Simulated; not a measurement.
# Hg4F3, HSE06: a self-consistent calculation at fixed positions

Program: an electronic-structure code (development build), plane waves with its own PAW datasets. The cell is a crystal's, with a point defect. It was generated, and needn't be a real material.

## Input

Lengths are in Å, energies in eV and positions fractional. Keys for the starting density, mixing and convergence are left out.

```yaml
crystal:
  lattice:
    - [-0.005791, 7.242389, -0.007731]
    - [3.718019, -0.002895, 0.09081]
    - [1.722339, 1.814906, -5.357742]
  atoms:
    - { symbol: Hg, position: [0.039616, 0.139535, 0.744268] }
    - { symbol: Hg, position: [0.533819, 0.030027, 0.772308] }
    - { symbol: Hg, position: [0.407146, 0.951294, 0.241396] }
    - { symbol: Hg, position: [0.939375, 0.913011, 0.191321] }
    - { symbol: F, position: [0.148056, 0.355789, 0.341573] }
    - { symbol: F, position: [0.380238, 0.712567, 0.630723] }
    - { symbol: F, position: [0.772414, 0.641962, 0.648853] }
kpoints:
  mp_grid: { grid: [2, 4, 2], shift: [0, 0, 0] }
magnetization:
  spin_polarized: false
scf:
  occupations: { method: fermi_dirac }
hamiltonian:
  pseudopotentials: { kind: paw }
  xc: hse06
total_charge: 1
basis:
  ecutwfc: 420
```

## Result

The hybrid ran on the mesh above. Its free energy and density were then corrected to a 3×5×4 mesh, by adding the change that a PBE run showed between the two meshes.

- Free energy: -57697.6357 eV per cell, -8242.5194 eV per atom (its zero depends on the PAW datasets)
- Valence electrons: 100
- k-points at the start of the run: 12
- Spin: not polarised

Electrons near each atom are the smooth valence density's integral over a sphere (radii in Å: Hg 1.40, F 0.96). The spheres may overlap, only waves up to 11 Å⁻¹ are summed, and the values aren't ionic charges.

| Atom | Electrons |
|---|---|
| Hg 1 | 18.48 |
| Hg 2 | 18.46 |
| Hg 3 | 18.49 |
| Hg 4 | 18.44 |
| F 5 | 6.67 |
| F 6 | 6.71 |
| F 7 | 6.64 |

Long-wave Fourier components of the smooth valence density, as its integral over the cell times exp(-iG·r), in electrons:

| h k l | d, Å | Re | Im |
|---|---|---|---|
| 1 0 0 | 6.862 | 1.49 | -7.20 |
| 0 0 1 | 5.396 | -2.70 | 5.61 |
| 1 0 1 | 5.110 | -6.63 | -2.08 |
| 1 0 -1 | 3.705 | 10.5 | 9.84 |
| 0 1 0 | 3.567 | 39.7 | 3.83 |
| 0 1 1 | 3.460 | 24.3 | -4.19 |
| 2 0 1 | 3.435 | 32.8 | 8.60 |
| 2 0 0 | 3.431 | 33.2 | 11.8 |
| 1 -1 0 | 3.291 | 0.40 | 8.64 |
| 1 1 1 | 3.244 | 14.4 | 7.18 |
| 1 1 0 | 3.052 | -12.3 | -12.0 |
| 1 -1 -1 | 2.955 | 9.00 | -3.00 |
| 1 0 2 | 2.839 | 6.90 | -0.02 |
| 0 0 2 | 2.698 | -45.8 | -12.0 |

This state isn't known to be the ground state.
